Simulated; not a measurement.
# N, PBE: a self-consistent calculation at fixed positions

Program: an electronic-structure code (development build), plane waves with its own PAW datasets. The system is an isolated atom, molecule or cluster in a periodic box.

## Input

Lengths are in Å, energies in eV and positions fractional. Keys for the starting density, mixing and convergence are left out.

```yaml
crystal:
  lattice:
    - [5.787703, 0.0, 0.0]
    - [0.0, 8.846572, 0.0]
    - [0.0, 0.0, 6.994457]
  atoms:
    - { symbol: "N", position: [0.299936, 0.482505, 0.451511] }
kpoints:
  mp_grid: { grid: [1, 1, 1], shift: [0.0, 0.0, 0.0] }
magnetization:
  spin_polarized: false
scf:
  occupations: { method: fermi_dirac }
  lower_state_search: "off"
hamiltonian:
  pseudopotentials: { kind: paw }
  xc: pbe
basis:
  ecutwfc: 420
```

## Result

- Free energy: -376.0122 eV per cell, -376.0122 eV per atom (its zero depends on the PAW datasets)
- Energy extrapolated to zero smearing: -375.8043 eV per cell
- Valence electrons: 5
- k-points at the start of the run: 1
- Spin: not polarised

Electrons near each atom are the smooth valence density's integral over a sphere (radii in Å: N 1.02). The spheres may overlap, only waves up to 11 Å⁻¹ are summed, and the values aren't ionic charges.

| Atom | Electrons |
|---|---|
| N 1 | 3.99 |

Long-wave Fourier components of the smooth valence density, as its integral over the cell times exp(-iG·r), in electrons:

| h k l | d, Å | Re | Im |
|---|---|---|---|
| 0 1 0 | 8.847 | -4.68 | -0.52 |
| 0 0 1 | 6.995 | -4.34 | -1.36 |
| 1 0 0 | 5.788 | -1.35 | -4.15 |
| 0 1 1 | 5.487 | 3.93 | 1.73 |
| 0 1 -1 | 5.487 | 4.21 | -0.83 |
| 1 1 0 | 4.843 | 0.83 | 4.04 |
| 1 -1 0 | 4.843 | 1.70 | 3.76 |
| 1 0 1 | 4.459 | 0.04 | 3.99 |
| 1 0 -1 | 4.459 | 2.31 | 3.25 |
| 0 2 0 | 4.423 | 3.87 | 0.86 |
| 1 1 1 | 3.982 | 0.38 | -3.76 |
| 1 1 -1 | 3.982 | -1.84 | -3.30 |
| 1 -1 1 | 3.982 | -0.45 | -3.75 |
| 1 -1 -1 | 3.982 | -2.51 | -2.82 |

This state isn't known to be the ground state.
